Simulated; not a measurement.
# Al2Cl2Cr2O8, r2SCAN: a self-consistent calculation at fixed positions

Program: an electronic-structure code (development build), plane waves with its own PAW datasets. The cell is a known structure type with other elements put in, at an estimated volume. It was generated, and needn't be a real material.

## Input

Lengths are in Å, energies in eV and positions fractional. Keys for the starting density, mixing and convergence are left out.

```yaml
crystal:
  lattice:
    - [4.836011, 3.420117, 0.0]
    - [4.836011, -3.420117, 0.0]
    - [1.905227, 0.0, -6.181506]
  atoms:
    - { symbol: Al, position: [0.22105, 0.22105, 0.88962] }
    - { symbol: Al, position: [0.77895, 0.77895, 0.11038] }
    - { symbol: Cl, position: [0.00979, 0.00979, 0.23778] }
    - { symbol: Cl, position: [0.99021, 0.99021, 0.76222] }
    - { symbol: Cr, position: [0.36315, 0.36315, 0.2692] }
    - { symbol: Cr, position: [0.63685, 0.63685, 0.7308] }
    - { symbol: O, position: [0.2958, 0.2958, 0.5338] }
    - { symbol: O, position: [0.7042, 0.7042, 0.4662] }
    - { symbol: O, position: [0.4583, 0.4583, 0.797] }
    - { symbol: O, position: [0.5417, 0.5417, 0.203] }
    - { symbol: O, position: [0.50958, 0.88778, 0.8468] }
    - { symbol: O, position: [0.11222, 0.49042, 0.1532] }
    - { symbol: O, position: [0.49042, 0.11222, 0.1532] }
    - { symbol: O, position: [0.88778, 0.50958, 0.8468] }
kpoints:
  mp_grid: { grid: [4, 4, 3], shift: [0.0, 0.0, 0.0] }
magnetization:
  spin_polarized: false
scf:
  occupations: { method: fermi_dirac }
  lower_state_search: "off"
hamiltonian:
  pseudopotentials: { kind: paw }
  xc: r2scan
basis:
  ecutwfc: 500
```

## Result

- Free energy: -14565.5574 eV per cell, -1040.3970 eV per atom (its zero depends on the PAW datasets)
- Energy extrapolated to zero smearing: -14565.5568 eV per cell
- Valence electrons: 96
- k-points at the start of the run: 17
- Spin: not polarised

Electrons near each atom are the smooth valence density's integral over a sphere (radii in Å: Al 1.40, Cl 1.28, Cr 1.40, O 0.95). The spheres may overlap, only waves up to 11 Å⁻¹ are summed, and the values aren't ionic charges.

| Atom | Electrons |
|---|---|
| Al 1 | 1.68 |
| Al 2 | 1.68 |
| Cl 3 | 6.20 |
| Cl 4 | 6.20 |
| Cr 5 | 16.39 |
| Cr 6 | 16.39 |
| O 7 | 5.69 |
| O 8 | 5.69 |
| O 9 | 5.69 |
| O 10 | 5.69 |
| O 11 | 5.70 |
| O 12 | 5.70 |
| O 13 | 5.70 |
| O 14 | 5.70 |

Long-wave Fourier components of the smooth valence density, as its integral over the cell times exp(-iG·r), in electrons:

| h k l | d, Å | Re | Im |
|---|---|---|---|
| 0 0 1 | 6.181 | 5.77 | 0.00 |
| 0 1 0 | 5.498 | -19.9 | 0.00 |
| 1 0 0 | 5.498 | -19.9 | 0.00 |
| 1 1 0 | 4.622 | -11.5 | 0.00 |
| 0 1 1 | 4.520 | -16.0 | 0.00 |
| 1 0 1 | 4.520 | -16.0 | 0.00 |
| 1 1 1 | 4.370 | 26.4 | 0.00 |
| 0 1 -1 | 3.792 | 17.8 | 0.00 |
| 1 0 -1 | 3.792 | 17.8 | 0.00 |
| 1 -1 0 | 3.420 | 34.1 | 0.00 |
| 1 1 -1 | 3.268 | -19.8 | 0.00 |
| 0 0 2 | 3.091 | -30.6 | 0.00 |
| 1 1 2 | 3.011 | -7.14 | 0.00 |
| 1 -1 1 | 2.993 | -14.6 | 0.00 |

This state isn't known to be the ground state.
